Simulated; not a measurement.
# Cr2Ce2S4O2, LDA +U: a self-consistent calculation at fixed positions

Program: an electronic-structure code (development build), plane waves with its own PAW datasets. The cell is strained, with displaced atoms. It was generated, and needn't be a real material.

## Input

Lengths are in Å, energies in eV and positions fractional. Keys for the starting density, mixing and convergence are left out.

```yaml
crystal:
  lattice:
    - [0.028074, 0.031949, 3.599882]
    - [0.068872, -8.002748, -0.068526]
    - [5.72418, -0.026937, 1.843602]
  atoms:
    - { symbol: Cr, position: [0.526007, 0.498884, 0.983147], spin: 3.0 }
    - { symbol: Cr, position: [0.943922, 0.007847, 0.019017], spin: -3.0 }
    - { symbol: Ce, position: [0.309781, 0.783911, 0.430273], spin: 1.0 }
    - { symbol: Ce, position: [0.774712, 0.203372, 0.525785], spin: -1.0 }
    - { symbol: S, position: [0.586405, 0.811816, 0.85421], spin: 0.0 }
    - { symbol: S, position: [0.432503, 0.200568, 0.076176], spin: 0.0 }
    - { symbol: O, position: [0.87309, 0.922787, 0.318786], spin: 0.0 }
    - { symbol: O, position: [0.192654, 0.056741, 0.679665], spin: 0.0 }
    - { symbol: S, position: [0.818171, 0.536282, 0.236152], spin: 0.0 }
    - { symbol: S, position: [0.151126, 0.447829, 0.742548], spin: 0.0 }
kpoints:
  mp_grid: { grid: [5, 3, 3], shift: [0.0, 0.0, 0.5] }
magnetization:
  spin_polarized: true
scf:
  occupations: { method: fermi_dirac }
hamiltonian:
  pseudopotentials: { kind: paw }
  xc: lda
  hubbard:
    projectors: all-electron-ortho-atomic
    sites:
      - { species: Ce, l: f, u_eff: 5.51 }
      - { species: Cr, l: d, u_eff: 3.3 }
    double_counting: amf
basis:
  ecutwfc: 420
```

## Result

- Free energy: -24047.2872 eV per cell, -2404.7287 eV per atom (its zero depends on the PAW datasets)
- Energy extrapolated to zero smearing: -24047.2860 eV per cell
- Valence electrons: 88
- k-points at the start of the run: 23
- Spin: collinear
- Total spin moment of the cell: about 0.0 μB

Electrons near each atom are the smooth valence density's integral over a sphere (radii in Å: Cr 1.40, Ce 1.40, S 1.32, O 0.95). The spheres may overlap, only waves up to 11 Å⁻¹ are summed, and the values aren't ionic charges. The spin moments are the program's own, from other spheres that don't overlap.

| Atom | Electrons | Spin moment, μB |
|---|---|---|
| Cr 1 | 13.70 | 0.72 |
| Cr 2 | 13.80 | -0.66 |
| Ce 3 | 9.51 | 0.87 |
| Ce 4 | 9.40 | -0.90 |
| S 5 | 5.33 | 0.00 |
| S 6 | 5.44 | 0.00 |
| O 7 | 5.79 | -0.04 |
| O 8 | 5.69 | -0.03 |
| S 9 | 5.55 | 0.01 |
| S 10 | 5.49 | 0.03 |

Long-wave Fourier components of the smooth valence density, as its integral over the cell times exp(-iG·r), in electrons:

| h k l | d, Å | Re | Im |
|---|---|---|---|
| 0 1 0 | 8.001 | 8.98 | -0.47 |
| 0 0 1 | 5.709 | 10.2 | -0.85 |
| 0 1 1 | 4.684 | -0.27 | -3.33 |
| 0 1 -1 | 4.612 | -11.5 | 0.38 |
| 0 2 0 | 4.000 | 17.3 | 0.10 |
| 1 0 1 | 3.448 | 2.12 | 2.16 |
| 1 0 0 | 3.417 | 0.92 | 5.02 |
| 0 2 1 | 3.302 | 24.2 | 0.41 |
| 0 2 -1 | 3.251 | 20.1 | -1.86 |
| 1 -1 1 | 3.180 | 20.6 | -1.12 |
| 1 -1 0 | 3.167 | 15.7 | 2.98 |
| 1 1 1 | 3.153 | 11.9 | 0.10 |
| 1 1 0 | 3.118 | 20.7 | -1.14 |
| 0 0 2 | 2.854 | 14.7 | 1.30 |

This state isn't known to be the ground state. An open f shell has many self-consistent states, and a run often ends in a higher one.
